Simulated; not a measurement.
# Rh8Tm8, PBE: a self-consistent calculation at fixed positions

Program: an electronic-structure code (development build), plane waves with its own PAW datasets. The cell is strained, with displaced atoms. It was generated, and needn't be a real material.

## Input

Lengths are in Å, energies in eV and positions fractional. Keys for the starting density, mixing and convergence are left out.

```yaml
crystal:
  lattice:
    - [6.214027, 0.029617, 0.162138]
    - [0.110686, 6.499361, 3.502289]
    - [0.162138, -0.011218, 7.027015]
  atoms:
    - { symbol: Rh, position: [0.997385, 0.003428, 0.998778] }
    - { symbol: Rh, position: [0.004746, 0.003387, 0.496985] }
    - { symbol: Rh, position: [0.990006, 0.502455, 0.246873] }
    - { symbol: Rh, position: [0.998291, 0.500465, 0.751564] }
    - { symbol: Rh, position: [0.497282, 0.002527, 0.996752] }
    - { symbol: Rh, position: [0.509127, 0.003915, 0.494353] }
    - { symbol: Rh, position: [0.505492, 0.503214, 0.249556] }
    - { symbol: Rh, position: [0.503241, 0.496737, 0.753241] }
    - { symbol: Tm, position: [0.250183, 0.247535, 0.128168] }
    - { symbol: Tm, position: [0.250937, 0.24453, 0.633802] }
    - { symbol: Tm, position: [0.246452, 0.744282, 0.376233] }
    - { symbol: Tm, position: [0.253097, 0.74374, 0.86733] }
    - { symbol: Tm, position: [0.756595, 0.245495, 0.120138] }
    - { symbol: Tm, position: [0.751521, 0.251478, 0.622205] }
    - { symbol: Tm, position: [0.75348, 0.744157, 0.380394] }
    - { symbol: Tm, position: [0.742076, 0.751547, 0.880268] }
kpoints:
  mp_grid: { grid: [3, 3, 3], shift: [0.5, 0.0, 0.5] }
magnetization:
  spin_polarized: false
scf:
  occupations: { method: fermi_dirac }
  lower_state_search: "off"
hamiltonian:
  pseudopotentials: { kind: paw }
  xc: pbe
basis:
  ecutwfc: 420
```

## Result

- Free energy: -154522.1395 eV per cell, -9657.6337 eV per atom (its zero depends on the PAW datasets)
- Energy extrapolated to zero smearing: -154520.6007 eV per cell
- Valence electrons: 320
- k-points at the start of the run: 14
- Spin: not polarised

Electrons near each atom are the smooth valence density's integral over a sphere (radii in Å: Rh 1.40, Tm 1.40). The spheres may overlap, only waves up to 11 Å⁻¹ are summed, and the values aren't ionic charges.

| Atom | Electrons |
|---|---|
| Rh 1 | 16.31 |
| Rh 2 | 16.29 |
| Rh 3 | 16.30 |
| Rh 4 | 16.31 |
| Rh 5 | 16.30 |
| Rh 6 | 16.29 |
| Rh 7 | 16.29 |
| Rh 8 | 16.31 |
| Tm 9 | 21.16 |
| Tm 10 | 21.15 |
| Tm 11 | 21.15 |
| Tm 12 | 21.15 |
| Tm 13 | 21.19 |
| Tm 14 | 21.18 |
| Tm 15 | 21.18 |
| Tm 16 | 21.17 |

Long-wave Fourier components of the smooth valence density, as its integral over the cell times exp(-iG·r), in electrons:

| h k l | d, Å | Re | Im |
|---|---|---|---|
| 0 1 0 | 6.505 | -0.70 | -1.03 |
| 1 0 0 | 6.208 | 0.39 | 2.33 |
| 0 0 1 | 6.188 | 0.69 | 1.10 |
| 0 1 1 | 6.169 | 0.87 | -1.49 |
| 1 1 0 | 4.512 | 0.01 | -2.17 |
| 1 1 1 | 4.484 | -1.33 | -0.64 |
| 1 0 1 | 4.470 | 0.96 | -1.86 |
| 1 -1 0 | 4.470 | 0.03 | 0.02 |
| 1 0 -1 | 4.300 | -2.87 | 1.93 |
| 1 -1 -1 | 4.275 | 2.44 | 3.57 |
| 0 1 -1 | 3.696 | -0.35 | -1.19 |
| 0 2 1 | 3.683 | -1.99 | -0.78 |
| 0 1 2 | 3.510 | -40.0 | -0.51 |
| 0 2 0 | 3.252 | -40.1 | -8.00 |

This state isn't known to be the ground state.
